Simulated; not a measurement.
# Fe2Br6Cs2, r2SCAN: a self-consistent calculation at fixed positions

Program: an electronic-structure code (development build), plane waves with its own PAW datasets. The cell is a known structure type with other elements put in, at an estimated volume. It was generated, and needn't be a real material.

## Input

Lengths are in Å, energies in eV and positions fractional. Keys for the starting density, mixing and convergence are left out.

```yaml
crystal:
  lattice:
    - [3.81428335, 6.60653171, 0.0]
    - [-3.81428335, 6.60653171, 0.0]
    - [0.0, 0.0, 6.40759312]
  atoms:
    - { symbol: Fe, position: [0.0, 0.0, 0.0] }
    - { symbol: Fe, position: [0.0, 0.0, 0.5] }
    - { symbol: Br, position: [0.165, 0.165, 0.25] }
    - { symbol: Br, position: [0.835, 0.33, 0.75] }
    - { symbol: Br, position: [0.67, 0.165, 0.25] }
    - { symbol: Br, position: [0.835, 0.835, 0.75] }
    - { symbol: Br, position: [0.165, 0.67, 0.25] }
    - { symbol: Br, position: [0.33, 0.835, 0.75] }
    - { symbol: Cs, position: [0.3333, 0.3334, 0.75] }
    - { symbol: Cs, position: [0.6666, 0.6667, 0.25] }
kpoints:
  mp_grid: { grid: [3, 3, 3], shift: [0.0, 0.0, 0.5] }
magnetization:
  spin_polarized: false
scf:
  occupations: { method: fermi_dirac }
  lower_state_search: "off"
hamiltonian:
  pseudopotentials: { kind: paw }
  xc: r2scan
basis:
  ecutwfc: 500
```

## Result

- Free energy: -37109.6566 eV per cell, -3710.9657 eV per atom (its zero depends on the PAW datasets)
- Energy extrapolated to zero smearing: -37109.6525 eV per cell
- Valence electrons: 92
- k-points at the start of the run: 8
- Spin: not polarised

Electrons near each atom are the smooth valence density's integral over a sphere (radii in Å: Fe 1.40, Br 1.40, Cs 1.40). The spheres may overlap, only waves up to 11 Å⁻¹ are summed, and the values aren't ionic charges.

| Atom | Electrons |
|---|---|
| Fe 1 | 15.02 |
| Fe 2 | 15.02 |
| Br 3 | 6.08 |
| Br 4 | 6.08 |
| Br 5 | 6.08 |
| Br 6 | 6.08 |
| Br 7 | 6.08 |
| Br 8 | 6.08 |
| Cs 9 | 6.67 |
| Cs 10 | 6.67 |

Long-wave Fourier components of the smooth valence density, as its integral over the cell times exp(-iG·r), in electrons:

| h k l | d, Å | Re | Im |
|---|---|---|---|
| 0 1 0 | 6.606 | 28.8 | 0.00 |
| 1 0 0 | 6.606 | 28.8 | 0.00 |
| 1 1 0 | 6.606 | 28.8 | 0.00 |
| 0 1 1 | 4.600 | 1.12 | 0.00 |
| 0 1 -1 | 4.600 | -1.12 | 0.00 |
| 1 0 1 | 4.600 | 1.12 | 0.00 |
| 1 0 -1 | 4.600 | -1.12 | 0.00 |
| 1 1 1 | 4.600 | -1.12 | 0.00 |
| 1 1 -1 | 4.600 | 1.12 | 0.00 |
| 1 -1 0 | 3.814 | 25.8 | 0.01 |
| 1 2 0 | 3.814 | 25.8 | 0.00 |
| 2 1 0 | 3.814 | 25.8 | 0.00 |
| 0 2 0 | 3.303 | 10.2 | 0.00 |
| 2 0 0 | 3.303 | 10.2 | 0.00 |

This state isn't known to be the ground state.
